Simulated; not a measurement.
# Ti2Ru2Y3Hg3, r2SCAN: a self-consistent calculation at fixed positions

Program: an electronic-structure code (development build), plane waves with its own PAW datasets. The cell is a stack of two films. It was generated, and needn't be a real material.

## Input

Lengths are in Å, energies in eV and positions fractional. Keys for the starting density, mixing and convergence are left out.

```yaml
crystal:
  lattice:
    - [4.272386, 0.016209, 0.04303]
    - [0.013642, 3.406051, -0.197399]
    - [0.170143, -0.927403, 15.174857]
  atoms:
    - { symbol: Ti, position: [0.093263, 0.798004, 0.052863] }
    - { symbol: Ti, position: [0.607234, 0.809253, 0.188187] }
    - { symbol: Ru, position: [0.608632, 0.39357, 0.047041] }
    - { symbol: Ru, position: [0.049038, 0.286918, 0.189537] }
    - { symbol: "Y", position: [0.167846, 0.195089, 0.459852] }
    - { symbol: "Y", position: [0.272763, 0.290103, 0.717453] }
    - { symbol: "Y", position: [0.152474, 0.266264, 0.904904] }
    - { symbol: Hg, position: [0.772084, 0.774826, 0.362843] }
    - { symbol: Hg, position: [0.715557, 0.733629, 0.583057] }
    - { symbol: Hg, position: [0.731631, 0.747286, 0.818115] }
kpoints:
  mp_grid: { grid: [4, 5, 2], shift: [0.0, 0.0, 0.0] }
magnetization:
  spin_polarized: false
scf:
  occupations: { method: gaussian, width: 0.04 }
  lower_state_search: "off"
hamiltonian:
  pseudopotentials: { kind: paw }
  xc: r2scan
basis:
  ecutwfc: 500
```

## Result

- Free energy: -69853.1396 eV per cell, -6985.3140 eV per atom (its zero depends on the PAW datasets)
- Energy extrapolated to zero smearing: -69853.1360 eV per cell
- Valence electrons: 149
- k-points at the start of the run: 22
- Spin: not polarised

Electrons near each atom are the smooth valence density's integral over a sphere (radii in Å: Ti 1.40, Ru 1.40, Y 1.40, Hg 1.40). The spheres may overlap, only waves up to 11 Å⁻¹ are summed, and the values aren't ionic charges.

| Atom | Electrons |
|---|---|
| Ti 1 | 11.16 |
| Ti 2 | 11.01 |
| Ru 3 | 15.23 |
| Ru 4 | 15.13 |
| Y 5 | 8.89 |
| Y 6 | 8.90 |
| Y 7 | 9.18 |
| Hg 8 | 18.76 |
| Hg 9 | 18.64 |
| Hg 10 | 18.85 |

Long-wave Fourier components of the smooth valence density, as its integral over the cell times exp(-iG·r), in electrons:

| h k l | d, Å | Re | Im |
|---|---|---|---|
| 0 0 1 | 15.093 | 11.1 | -7.36 |
| 0 0 2 | 7.547 | -0.12 | -6.84 |
| 0 0 3 | 5.031 | -12.3 | -10.1 |
| 1 0 0 | 4.271 | 6.49 | 31.7 |
| 1 0 1 | 4.134 | 1.79 | -19.2 |
| 1 0 -1 | 4.087 | -0.44 | -2.25 |
| 0 0 4 | 3.773 | -13.2 | -16.0 |
| 1 0 2 | 3.753 | -6.01 | 2.18 |
| 1 0 -2 | 3.683 | 4.47 | -10.9 |
| 0 1 -1 | 3.393 | -4.31 | -10.1 |
| 0 1 0 | 3.388 | -5.29 | 21.8 |
| 1 0 3 | 3.292 | -10.3 | 1.18 |
| 0 1 -2 | 3.237 | 3.47 | -9.86 |
| 0 1 1 | 3.224 | -11.6 | -16.6 |

This state isn't known to be the ground state.
